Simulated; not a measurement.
# Cr2P2, HSE06: a self-consistent calculation at fixed positions

Program: an electronic-structure code (development build), plane waves with its own PAW datasets. The cell is a known structure type with other elements put in, at an estimated volume. It was generated, and needn't be a real material.

## Input

Lengths are in Å, energies in eV and positions fractional. Keys for the starting density, mixing and convergence are left out.

```yaml
crystal:
  lattice:
    - [1.862766, 3.226402, 0.0]
    - [-1.862766, 3.226402, 0.0]
    - [0.0, 0.0, 4.933517]
  atoms:
    - { symbol: Cr, position: [0.0, 0.0, 0.0] }
    - { symbol: Cr, position: [0.0, 0.0, 0.5] }
    - { symbol: P, position: [0.33333, 0.33334, 0.25] }
    - { symbol: P, position: [0.66666, 0.66667, 0.75] }
kpoints:
  mp_grid: { grid: [4, 4, 2], shift: [0, 0, 0] }
magnetization:
  spin_polarized: false
scf:
  occupations: { method: fermi_dirac }
hamiltonian:
  pseudopotentials: { kind: paw }
  xc: hse06
basis:
  ecutwfc: 420
```

## Result

The hybrid ran on the mesh above. Its free energy and density were then corrected to a 6×6×4 mesh, by adding the change that a PBE run showed between the two meshes.

- Free energy: -8263.6574 eV per cell, -2065.9143 eV per atom (its zero depends on the PAW datasets)
- Valence electrons: 38
- k-points at the start of the run: 8
- Spin: not polarised

Electrons near each atom are the smooth valence density's integral over a sphere (radii in Å: Cr 1.40, P 1.39). The spheres may overlap, only waves up to 11 Å⁻¹ are summed, and the values aren't ionic charges.

| Atom | Electrons |
|---|---|
| Cr 1 | 13.68 |
| Cr 2 | 13.68 |
| P 3 | 4.67 |
| P 4 | 4.67 |

Long-wave Fourier components of the smooth valence density, as the integral over the cell of the density times exp(-iG·r), in electrons:

| h k l | d, Å | Re | Im |
|---|---|---|---|
| 0 1 0 | 3.226 | 17.6 | 0.00 |
| 1 0 0 | 3.226 | 17.6 | 0.00 |
| 1 1 0 | 3.226 | 17.6 | 0.00 |
| 0 1 1 | 2.700 | -2.26 | 0.00 |
| 0 1 -1 | 2.700 | 2.26 | 0.00 |
| 1 0 1 | 2.700 | -2.26 | 0.00 |
| 1 0 -1 | 2.700 | 2.26 | 0.00 |
| 1 1 1 | 2.700 | 2.26 | 0.00 |
| 1 1 -1 | 2.700 | -2.26 | 0.00 |
| 0 0 2 | 2.467 | 13.9 | 0.00 |
| 0 1 2 | 1.960 | 13.0 | 0.00 |
| 0 1 -2 | 1.960 | 13.0 | 0.00 |
| 1 0 2 | 1.960 | 13.0 | 0.00 |
| 1 0 -2 | 1.960 | 13.0 | 0.00 |

A later search on this cell and these settings reached a state 90 meV per atom lower, so the state above isn't the ground state. Spin polarisation was switched off, and a magnetic state may lie much lower.
